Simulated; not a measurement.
# Cl6Cs2Mn, r2SCAN: a self-consistent calculation at fixed positions

Program: an electronic-structure code (development build), plane waves with its own PAW datasets. The cell is a known structure type with other elements put in, at an estimated volume. It was generated, and needn't be a real material.

## Input

Lengths are in Å, energies in eV and positions fractional. Keys for the starting density, mixing and convergence are left out.

```yaml
crystal:
  lattice:
    - [0.0, 4.834589, 4.834589]
    - [4.834589, 0.0, 4.834589]
    - [4.834589, 4.834589, 0.0]
  atoms:
    - { symbol: Cl, position: [0.764, 0.236, 0.236] }
    - { symbol: Cl, position: [0.236, 0.764, 0.236] }
    - { symbol: Cl, position: [0.236, 0.764, 0.764] }
    - { symbol: Cl, position: [0.764, 0.236, 0.764] }
    - { symbol: Cl, position: [0.236, 0.236, 0.764] }
    - { symbol: Cl, position: [0.764, 0.764, 0.236] }
    - { symbol: Cs, position: [0.25, 0.25, 0.25] }
    - { symbol: Cs, position: [0.75, 0.75, 0.75] }
    - { symbol: Mn, position: [0.0, 0.0, 0.0] }
kpoints:
  mp_grid: { grid: [3, 3, 3], shift: [0.0, 0.0, 0.0] }
magnetization:
  spin_polarized: true
  magnetic_field: -81.6
scf:
  occupations: { method: gaussian, width: 0.0675 }
hamiltonian:
  pseudopotentials: { kind: paw }
  xc: r2scan
basis:
  ecutwfc: 500
```

## Result

- Free energy: -21792.4920 eV per cell, -2421.3880 eV per atom (its zero depends on the PAW datasets)
- Energy extrapolated to zero smearing: -21792.4920 eV per cell
- Valence electrons: 75
- k-points at the start of the run: 4
- Spin: collinear
- Total spin moment of the cell: about -3.0 μB

Electrons near each atom are the smooth valence density's integral over a sphere (radii in Å: Cl 1.28, Cs 1.40, Mn 1.40). The spheres may overlap, only waves up to 11 Å⁻¹ are summed, and the values aren't ionic charges. The spin moments are the program's own, from other spheres that don't overlap.

| Atom | Electrons | Spin moment, μB |
|---|---|---|
| Cl 1 | 6.25 | 0.02 |
| Cl 2 | 6.25 | 0.02 |
| Cl 3 | 6.25 | 0.02 |
| Cl 4 | 6.25 | 0.02 |
| Cl 5 | 6.25 | 0.02 |
| Cl 6 | 6.25 | 0.02 |
| Cs 7 | 6.72 | -0.01 |
| Cs 8 | 6.72 | -0.01 |
| Mn 9 | 14.66 | -2.89 |

Long-wave Fourier components of the smooth valence density, as its integral over the cell times exp(-iG·r), in electrons:

| h k l | d, Å | Re | Im |
|---|---|---|---|
| 0 0 1 | 5.582 | 16.1 | 0.00 |
| 0 1 0 | 5.582 | 16.1 | 0.00 |
| 1 0 0 | 5.582 | 16.1 | 0.00 |
| 1 1 1 | 5.582 | 16.1 | 0.00 |
| 0 1 1 | 4.835 | 12.1 | 0.00 |
| 1 0 1 | 4.835 | 12.1 | 0.00 |
| 1 1 0 | 4.835 | 12.1 | 0.00 |
| 0 1 -1 | 3.419 | 10.4 | 0.00 |
| 1 0 -1 | 3.419 | 10.4 | 0.00 |
| 1 1 2 | 3.419 | 10.4 | 0.00 |
| 1 2 1 | 3.419 | 10.4 | 0.00 |
| 1 -1 0 | 3.419 | 10.4 | 0.00 |
| 2 1 1 | 3.419 | 10.4 | 0.00 |
| 0 1 2 | 2.915 | 9.42 | 0.00 |

This state isn't known to be the ground state.
